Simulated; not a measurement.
# SC5OH12, a composed functional: a self-consistent calculation at fixed positions

Program: an electronic-structure code (development build), plane waves with its own PAW datasets. The system is an isolated atom, molecule or cluster in a periodic box.

## Input

Lengths are in Å, energies in eV and positions fractional. Keys for the starting density, mixing and convergence are left out.

```yaml
crystal:
  lattice:
    - [11.415971, 0.0, 0.0]
    - [0.0, 12.729436, 0.0]
    - [0.0, 0.0, 10.574849]
  atoms:
    - { symbol: S, position: [0.335878273, 0.653305737, 0.556558221] }
    - { symbol: C, position: [0.416996819, 0.569245953, 0.435061508] }
    - { symbol: C, position: [0.538043399, 0.544383494, 0.473057814] }
    - { symbol: C, position: [0.594455602, 0.651144304, 0.500183159] }
    - { symbol: C, position: [0.548208371, 0.471606972, 0.594196491] }
    - { symbol: C, position: [0.47475737, 0.379369416, 0.557074673] }
    - { symbol: O, position: [0.520691532, 0.326747399, 0.439337457] }
    - { symbol: H, position: [0.315611133, 0.554891249, 0.626960129] }
    - { symbol: H, position: [0.366415436, 0.49760094, 0.403987724] }
    - { symbol: H, position: [0.410254202, 0.621379819, 0.340714798] }
    - { symbol: H, position: [0.579470602, 0.514408255, 0.39188329] }
    - { symbol: H, position: [0.577531952, 0.678402094, 0.591182056] }
    - { symbol: H, position: [0.5693363, 0.716954657, 0.455429006] }
    - { symbol: H, position: [0.684388867, 0.64307348, 0.51437602] }
    - { symbol: H, position: [0.625223416, 0.472579569, 0.619033758] }
    - { symbol: H, position: [0.488663052, 0.520332809, 0.659285202] }
    - { symbol: H, position: [0.491570224, 0.327684661, 0.634634206] }
    - { symbol: H, position: [0.381752841, 0.395895856, 0.536286163] }
    - { symbol: H, position: [0.477180568, 0.283045343, 0.408623734] }
kpoints:
  mp_grid: { grid: [1, 1, 1], shift: [0.0, 0.0, 0.0] }
magnetization:
  spin_polarized: false
scf:
  occupations: { method: gaussian, width: 0.0297 }
  lower_state_search: "off"
hamiltonian:
  pseudopotentials: { kind: paw }
  xc:
    exchange: { pbe: { weight: 1.0, kappa: 1.284, mu: 0.2154 } }
    correlation: pbesol
basis:
  ecutwfc: 420
```

## Result

- Free energy: -2930.0165 eV per cell, -154.2114 eV per atom (its zero depends on the PAW datasets)
- Energy extrapolated to zero smearing: -2930.0165 eV per cell
- Valence electrons: 44
- k-points at the start of the run: 1
- Spin: not polarised

Electrons near each atom are the smooth valence density's integral over a sphere (radii in Å: S 1.32, C 1.06, O 0.95, H 0.66). The spheres may overlap, only waves up to 11 Å⁻¹ are summed, and the values aren't ionic charges.

| Atom | Electrons |
|---|---|
| S 1 | 5.43 |
| C 2 | 4.38 |
| C 3 | 4.74 |
| C 4 | 4.86 |
| C 5 | 4.79 |
| C 6 | 4.65 |
| O 7 | 6.06 |
| H 8 | 0.66 |
| H 9 | 0.85 |
| H 10 | 0.77 |
| H 11 | 0.94 |
| H 12 | 0.96 |
| H 13 | 1.00 |
| H 14 | 0.95 |
| H 15 | 1.13 |
| H 16 | 0.82 |
| H 17 | 0.93 |
| H 18 | 0.88 |
| H 19 | 1.56 |

Long-wave Fourier components of the smooth valence density, as its integral over the cell times exp(-iG·r), in electrons:

| h k l | d, Å | Re | Im |
|---|---|---|---|
| 0 1 0 | 12.729 | -30.3 | 3.29 |
| 1 0 0 | 11.416 | -35.5 | -2.44 |
| 0 0 1 | 10.575 | -37.6 | 2.01 |
| 1 1 0 | 8.499 | 26.5 | 2.39 |
| 1 -1 0 | 8.499 | 22.6 | 1.19 |
| 0 1 1 | 8.134 | 24.5 | -5.02 |
| 0 1 -1 | 8.134 | 26.7 | -1.03 |
| 1 0 1 | 7.758 | 30.9 | 0.89 |
| 1 0 -1 | 7.758 | 29.8 | 2.47 |
| 1 1 1 | 6.625 | -21.5 | 0.02 |
| 1 1 -1 | 6.625 | -22.7 | -3.42 |
| 1 -1 1 | 6.625 | -19.7 | -0.15 |
| 1 -1 -1 | 6.625 | -19.3 | -1.62 |
| 0 2 0 | 6.365 | 4.14 | -4.79 |

This state isn't known to be the ground state.
